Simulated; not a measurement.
# Ir4Sb4S4, r2SCAN: a self-consistent calculation at fixed positions

Program: an electronic-structure code (development build), plane waves with its own PAW datasets. The cell is a known structure type with other elements put in, at an estimated volume. It was generated, and needn't be a real material.

## Input

Lengths are in Å, energies in eV and positions fractional. Keys for the starting density, mixing and convergence are left out.

```yaml
crystal:
  lattice:
    - [6.044342, 0.0, 0.0]
    - [0.0, 6.044342, 0.0]
    - [0.0, 0.0, 6.044342]
  atoms:
    - { symbol: Ir, position: [0.9871, 0.9871, 0.9871] }
    - { symbol: Ir, position: [0.5129, 0.0129, 0.4871] }
    - { symbol: Ir, position: [0.4871, 0.5129, 0.0129] }
    - { symbol: Ir, position: [0.0129, 0.4871, 0.5129] }
    - { symbol: Sb, position: [0.6278, 0.6278, 0.6278] }
    - { symbol: Sb, position: [0.8722, 0.3722, 0.1278] }
    - { symbol: Sb, position: [0.1278, 0.8722, 0.3722] }
    - { symbol: Sb, position: [0.3722, 0.1278, 0.8722] }
    - { symbol: S, position: [0.3784, 0.3784, 0.3784] }
    - { symbol: S, position: [0.1216, 0.6216, 0.8784] }
    - { symbol: S, position: [0.8784, 0.1216, 0.6216] }
    - { symbol: S, position: [0.6216, 0.8784, 0.1216] }
kpoints:
  mp_grid: { grid: [3, 3, 3], shift: [0.0, 0.0, 0.0] }
magnetization:
  spin_polarized: false
scf:
  occupations: { method: fermi_dirac }
  lower_state_search: "off"
hamiltonian:
  pseudopotentials: { kind: paw }
  xc: r2scan
basis:
  ecutwfc: 500
```

## Result

- Free energy: -77421.4784 eV per cell, -6451.7899 eV per atom (its zero depends on the PAW datasets)
- Energy extrapolated to zero smearing: -77421.4781 eV per cell
- Valence electrons: 152
- k-points at the start of the run: 4
- Spin: not polarised

Electrons near each atom are the smooth valence density's integral over a sphere (radii in Å: Ir 1.40, Sb 1.40, S 1.32). The spheres may overlap, only waves up to 11 Å⁻¹ are summed, and the values aren't ionic charges.

| Atom | Electrons |
|---|---|
| Ir 1 | 16.26 |
| Ir 2 | 16.26 |
| Ir 3 | 16.26 |
| Ir 4 | 16.26 |
| Sb 5 | 13.28 |
| Sb 6 | 13.28 |
| Sb 7 | 13.28 |
| Sb 8 | 13.28 |
| S 9 | 5.51 |
| S 10 | 5.51 |
| S 11 | 5.51 |
| S 12 | 5.51 |

Long-wave Fourier components of the smooth valence density, as its integral over the cell times exp(-iG·r), in electrons:

| h k l | d, Å | Re | Im |
|---|---|---|---|
| 0 1 1 | 4.274 | 0.00 | -10.4 |
| 0 1 -1 | 4.274 | 0.00 | -10.4 |
| 1 0 1 | 4.274 | 0.00 | -10.4 |
| 1 0 -1 | 4.274 | 0.00 | 10.4 |
| 1 1 0 | 4.274 | 0.00 | -10.4 |
| 1 -1 0 | 4.274 | 0.00 | -10.4 |
| 1 1 1 | 3.490 | 27.1 | -10.4 |
| 1 1 -1 | 3.490 | 27.1 | 10.4 |
| 1 -1 1 | 3.490 | 27.1 | 10.4 |
| 1 -1 -1 | 3.490 | 27.1 | -10.4 |
| 0 0 2 | 3.022 | 39.1 | 0.00 |
| 0 2 0 | 3.022 | 39.1 | 0.00 |
| 2 0 0 | 3.022 | 39.1 | 0.00 |
| 0 1 2 | 2.703 | 0.00 | 21.8 |

This state isn't known to be the ground state.
